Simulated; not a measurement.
# Ru2Sc4, PBEsol: a self-consistent calculation at fixed positions

Program: an electronic-structure code (development build), plane waves with its own PAW datasets. The cell is a known structure type with other elements put in, at an estimated volume. It was generated, and needn't be a real material.

## Input

Lengths are in Å, energies in eV and positions fractional. Keys for the starting density, mixing and convergence are left out.

```yaml
crystal:
  lattice:
    - [5.39419839, 0.0, 0.0]
    - [0.0, 5.39419839, 0.0]
    - [0.0, 0.0, 3.77198291]
  atoms:
    - { symbol: Ru, position: [0.0, 0.0, 0.0] }
    - { symbol: Ru, position: [0.5, 0.5, 0.5] }
    - { symbol: Sc, position: [0.311, 0.311, 0.0] }
    - { symbol: Sc, position: [0.189, 0.811, 0.5] }
    - { symbol: Sc, position: [0.689, 0.689, 0.0] }
    - { symbol: Sc, position: [0.811, 0.189, 0.5] }
kpoints:
  mp_grid: { grid: [4, 4, 5], shift: [0.0, 0.0, 0.5] }
magnetization:
  spin_polarized: false
scf:
  occupations: { method: fermi_dirac, width: 0.0114 }
  lower_state_search: "off"
hamiltonian:
  pseudopotentials: { kind: paw }
  xc: pbesol
basis:
  ecutwfc: 420
```

## Result

- Free energy: -20077.4086 eV per cell, -3346.2348 eV per atom (its zero depends on the PAW datasets)
- Energy extrapolated to zero smearing: -20077.4079 eV per cell
- Valence electrons: 76
- k-points at the start of the run: 18
- Spin: not polarised

Electrons near each atom are the smooth valence density's integral over a sphere (radii in Å: Ru 1.40, Sc 1.40). The spheres may overlap, only waves up to 11 Å⁻¹ are summed, and the values aren't ionic charges.

| Atom | Electrons |
|---|---|
| Ru 1 | 15.92 |
| Ru 2 | 15.92 |
| Sc 3 | 10.18 |
| Sc 4 | 10.18 |
| Sc 5 | 10.18 |
| Sc 6 | 10.18 |

Long-wave Fourier components of the smooth valence density, as its integral over the cell times exp(-iG·r), in electrons:

| h k l | d, Å | Re | Im |
|---|---|---|---|
| 1 1 0 | 3.814 | 27.7 | 0.00 |
| 1 -1 0 | 3.814 | 27.7 | 0.00 |
| 0 1 1 | 3.091 | 10.3 | 0.00 |
| 0 1 -1 | 3.091 | 10.3 | 0.00 |
| 1 0 1 | 3.091 | 10.3 | 0.00 |
| 1 0 -1 | 3.091 | 10.3 | 0.00 |
| 0 2 0 | 2.697 | 0.85 | 0.00 |
| 2 0 0 | 2.697 | 0.85 | 0.00 |
| 1 1 1 | 2.682 | -19.7 | 0.00 |
| 1 1 -1 | 2.682 | -19.7 | 0.00 |
| 1 -1 1 | 2.682 | 19.7 | 0.00 |
| 1 -1 -1 | 2.682 | 19.7 | 0.00 |
| 1 2 0 | 2.412 | 13.3 | 0.00 |
| 1 -2 0 | 2.412 | -13.3 | 0.00 |

This state isn't known to be the ground state.
